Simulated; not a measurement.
# B2O6Li2Cd2, r2SCAN: a self-consistent calculation at fixed positions

Program: an electronic-structure code (development build), plane waves with its own PAW datasets. The cell is strained, with displaced atoms. It was generated, and needn't be a real material.

## Input

Lengths are in Å, energies in eV and positions fractional. Keys for the starting density, mixing and convergence are left out.

```yaml
crystal:
  lattice:
    - [1.966878, 4.103773, 2.807313]
    - [6.037517, -0.061756, 0.106394]
    - [-0.125297, 0.158005, -5.584533]
  atoms:
    - { symbol: B, position: [0.1647, 0.764766, 0.903335] }
    - { symbol: B, position: [0.765686, 0.269317, 0.05074] }
    - { symbol: O, position: [0.358702, 0.822443, 0.837066] }
    - { symbol: O, position: [0.682669, 0.152569, 0.153995] }
    - { symbol: O, position: [0.272976, 0.7128, 0.256561] }
    - { symbol: O, position: [0.666482, 0.305166, 0.75268] }
    - { symbol: Li, position: [0.410788, 0.321959, 0.338471] }
    - { symbol: Li, position: [0.553757, 0.699787, 0.58708] }
    - { symbol: Cd, position: [0.166506, 0.227453, 0.751105] }
    - { symbol: Cd, position: [0.819452, 0.787322, 0.262352] }
    - { symbol: O, position: [0.05538, 0.293112, 0.32285] }
    - { symbol: O, position: [0.970711, 0.680946, 0.73159] }
kpoints:
  mp_grid: { grid: [4, 3, 4], shift: [0.5, 0.5, 0.5] }
magnetization:
  spin_polarized: false
scf:
  occupations: { method: methfessel_paxton, width: 0.1159 }
  lower_state_search: "off"
hamiltonian:
  pseudopotentials: { kind: paw }
  xc: r2scan
basis:
  ecutwfc: 500
```

## Result

- Free energy: -20677.0088 eV per cell, -1723.0841 eV per atom (its zero depends on the PAW datasets)
- Energy extrapolated to zero smearing: -20677.0088 eV per cell
- Valence electrons: 88
- k-points at the start of the run: 24
- Spin: not polarised

Electrons near each atom are the smooth valence density's integral over a sphere (radii in Å: B 1.15, O 0.95, Li 1.40, Cd 1.40). The spheres may overlap, only waves up to 11 Å⁻¹ are summed, and the values aren't ionic charges.

| Atom | Electrons |
|---|---|
| B 1 | 4.79 |
| B 2 | 4.99 |
| O 3 | 5.83 |
| O 4 | 6.05 |
| O 5 | 5.67 |
| O 6 | 5.75 |
| Li 7 | 3.27 |
| Li 8 | 4.12 |
| Cd 9 | 18.59 |
| Cd 10 | 18.65 |
| O 11 | 5.73 |
| O 12 | 5.98 |

Long-wave Fourier components of the smooth valence density, as its integral over the cell times exp(-iG·r), in electrons:

| h k l | d, Å | Re | Im |
|---|---|---|---|
| 0 1 0 | 5.514 | 3.14 | 0.16 |
| 0 0 1 | 4.719 | 1.72 | 0.40 |
| 1 0 -1 | 4.581 | -26.6 | 0.95 |
| 1 1 0 | 4.282 | -12.8 | 1.53 |
| 1 0 0 | 4.200 | 13.1 | -0.41 |
| 1 1 -1 | 4.090 | -13.1 | 1.87 |
| 0 1 1 | 3.968 | 24.3 | -3.61 |
| 0 1 -1 | 3.296 | -13.9 | 1.88 |
| 1 -1 -1 | 3.142 | -14.4 | 0.12 |
| 1 2 0 | 2.909 | -15.3 | 0.51 |
| 1 -1 0 | 2.833 | 9.21 | 2.27 |
| 1 0 -2 | 2.790 | -23.1 | -1.27 |
| 0 2 0 | 2.757 | -45.7 | 1.94 |
| 1 2 -1 | 2.695 | 6.70 | -1.81 |

This state isn't known to be the ground state.
